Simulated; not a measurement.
# F6NaBi2Rh, HSE06: a self-consistent calculation at fixed positions

Program: an electronic-structure code (development build), plane waves with its own PAW datasets. The cell is a known structure type with other elements put in, at an estimated volume. It was generated, and needn't be a real material.

## Input

Lengths are in Å, energies in eV and positions fractional. Keys for the starting density, mixing and convergence are left out.

```yaml
crystal:
  lattice:
    - [0.0, 4.275827, 4.275827]
    - [4.275827, 0.0, 4.275827]
    - [4.275827, 4.275827, 0.0]
  atoms:
    - { symbol: F, position: [0.767, 0.233, 0.233] }
    - { symbol: F, position: [0.233, 0.767, 0.233] }
    - { symbol: F, position: [0.233, 0.767, 0.767] }
    - { symbol: F, position: [0.767, 0.233, 0.767] }
    - { symbol: F, position: [0.233, 0.233, 0.767] }
    - { symbol: F, position: [0.767, 0.767, 0.233] }
    - { symbol: Na, position: [0.5, 0.5, 0.5] }
    - { symbol: Bi, position: [0.25, 0.25, 0.25] }
    - { symbol: Bi, position: [0.75, 0.75, 0.75] }
    - { symbol: Rh, position: [0.0, 0.0, 0.0] }
kpoints:
  mp_grid: { grid: [2, 2, 2], shift: [0, 0, 0] }
magnetization:
  spin_polarized: false
scf:
  occupations: { method: fermi_dirac }
hamiltonian:
  pseudopotentials: { kind: paw }
  xc: hse06
basis:
  ecutwfc: 420
```

## Result

The hybrid ran on the mesh above. Its free energy and density were then corrected to a 4×4×4 mesh, by adding the change that a PBE run showed between the two meshes.

- Free energy: -37537.4249 eV per cell, -3753.7425 eV per atom (its zero depends on the PAW datasets)
- Valence electrons: 98
- k-points at the start of the run: 3
- Spin: not polarised

Electrons near each atom are the smooth valence density's integral over a sphere (radii in Å: F 0.96, Na 1.40, Bi 1.40, Rh 1.40). The spheres may overlap, only waves up to 11 Å⁻¹ are summed, and the values aren't ionic charges.

| Atom | Electrons |
|---|---|
| F 1 | 6.72 |
| F 2 | 6.72 |
| F 3 | 6.72 |
| F 4 | 6.72 |
| F 5 | 6.72 |
| F 6 | 6.72 |
| Na 7 | 8.42 |
| Bi 8 | 12.47 |
| Bi 9 | 12.47 |
| Rh 10 | 16.57 |

Long-wave Fourier components of the smooth valence density, as its integral over the cell times exp(-iG·r), in electrons:

| h k l | d, Å | Re | Im |
|---|---|---|---|
| 0 0 1 | 4.937 | 10.2 | 0.00 |
| 0 1 0 | 4.937 | 10.2 | 0.00 |
| 1 0 0 | 4.937 | 10.2 | 0.00 |
| 1 1 1 | 4.937 | 10.2 | 0.00 |
| 0 1 1 | 4.276 | 12.5 | 0.00 |
| 1 0 1 | 4.276 | 12.5 | 0.00 |
| 1 1 0 | 4.276 | 12.5 | 0.00 |
| 0 1 -1 | 3.023 | 22.4 | 0.00 |
| 1 0 -1 | 3.023 | 22.4 | 0.00 |
| 1 1 2 | 3.023 | 22.4 | 0.00 |
| 1 2 1 | 3.023 | 22.4 | 0.00 |
| 1 -1 0 | 3.023 | 22.4 | 0.00 |
| 2 1 1 | 3.023 | 22.4 | 0.00 |
| 0 1 2 | 2.578 | 1.93 | 0.00 |

This state isn't known to be the ground state.
